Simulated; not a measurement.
# H2Si2Co2Tb2, r2SCAN: a self-consistent calculation at fixed positions

Program: an electronic-structure code (development build), plane waves with its own PAW datasets. The cell is a known structure type with other elements put in, at an estimated volume. It was generated, and needn't be a real material.

## Input

Lengths are in Å, energies in eV and positions fractional. Keys for the starting density, mixing and convergence are left out.

```yaml
crystal:
  lattice:
    - [1.98648939, 3.44070542, 0.0]
    - [5.95947016, -3.44070542, 0.0]
    - [0.0, 0.0, 4.62528641]
  atoms:
    - { symbol: H, position: [0.0, 0.6667, 0.925], spin: 0.0 }
    - { symbol: H, position: [0.5, 0.1667, 0.925], spin: 0.0 }
    - { symbol: Si, position: [0.0, 0.3333, 0.4337], spin: 0.0 }
    - { symbol: Si, position: [0.5, 0.8333, 0.4337], spin: 0.0 }
    - { symbol: Co, position: [0.0, 0.6667, 0.5568], spin: 3.0 }
    - { symbol: Co, position: [0.5, 0.1667, 0.5568], spin: 3.0 }
    - { symbol: Tb, position: [0.0, 0.0, 0.0], spin: 6.0 }
    - { symbol: Tb, position: [0.5, 0.5, 0.0], spin: 6.0 }
kpoints:
  mp_grid: { grid: [5, 3, 4], shift: [0.0, 0.0, 0.0] }
magnetization:
  spin_polarized: true
scf:
  occupations: { method: tetrahedron }
hamiltonian:
  pseudopotentials: { kind: paw }
  xc: r2scan
basis:
  ecutwfc: 500
```

## Result

- Free energy: -31490.6721 eV per cell, -3936.3340 eV per atom (its zero depends on the PAW datasets)
- Valence electrons: 82
- k-points at the start of the run: 21
- Spin: collinear
- Total spin moment of the cell: about 15.2 μB

Electrons near each atom are the smooth valence density's integral over a sphere (radii in Å: H 0.66, Si 1.40, Co 1.39, Tb 1.40). The spheres may overlap, only waves up to 11 Å⁻¹ are summed, and the values aren't ionic charges. The spin moments are the program's own, from other spheres that don't overlap.

| Atom | Electrons | Spin moment, μB |
|---|---|---|
| H 1 | 0.69 | -0.02 |
| H 2 | 0.69 | -0.02 |
| Si 3 | 3.44 | -0.05 |
| Si 4 | 3.44 | -0.05 |
| Co 5 | 16.78 | 1.21 |
| Co 6 | 16.78 | 1.21 |
| Tb 7 | 16.65 | 5.92 |
| Tb 8 | 16.65 | 5.92 |

Long-wave Fourier components of the smooth valence density, as its integral over the cell times exp(-iG·r), in electrons:

| h k l | d, Å | Re | Im |
|---|---|---|---|
| 0 0 1 | 4.625 | -1.05 | 9.19 |
| 1 1 0 | 3.441 | 9.55 | 21.9 |
| 1 -1 0 | 3.441 | 9.55 | -21.9 |
| 0 2 0 | 3.441 | 9.53 | -21.9 |
| 1 1 1 | 2.761 | 24.4 | -21.4 |
| 1 1 -1 | 2.761 | 41.2 | -13.1 |
| 1 -1 1 | 2.761 | 41.2 | 13.1 |
| 1 -1 -1 | 2.761 | 24.4 | 21.4 |
| 0 2 1 | 2.761 | 41.3 | 13.0 |
| 0 2 -1 | 2.761 | 24.4 | 21.4 |
| 0 0 2 | 2.313 | 35.3 | -12.7 |
| 2 0 0 | 1.986 | 34.9 | 0.00 |
| 1 3 0 | 1.986 | 34.9 | 0.00 |
| 1 -3 0 | 1.986 | 34.9 | 0.00 |

This state isn't known to be the ground state. An open f shell has many self-consistent states, and a run often ends in a higher one.
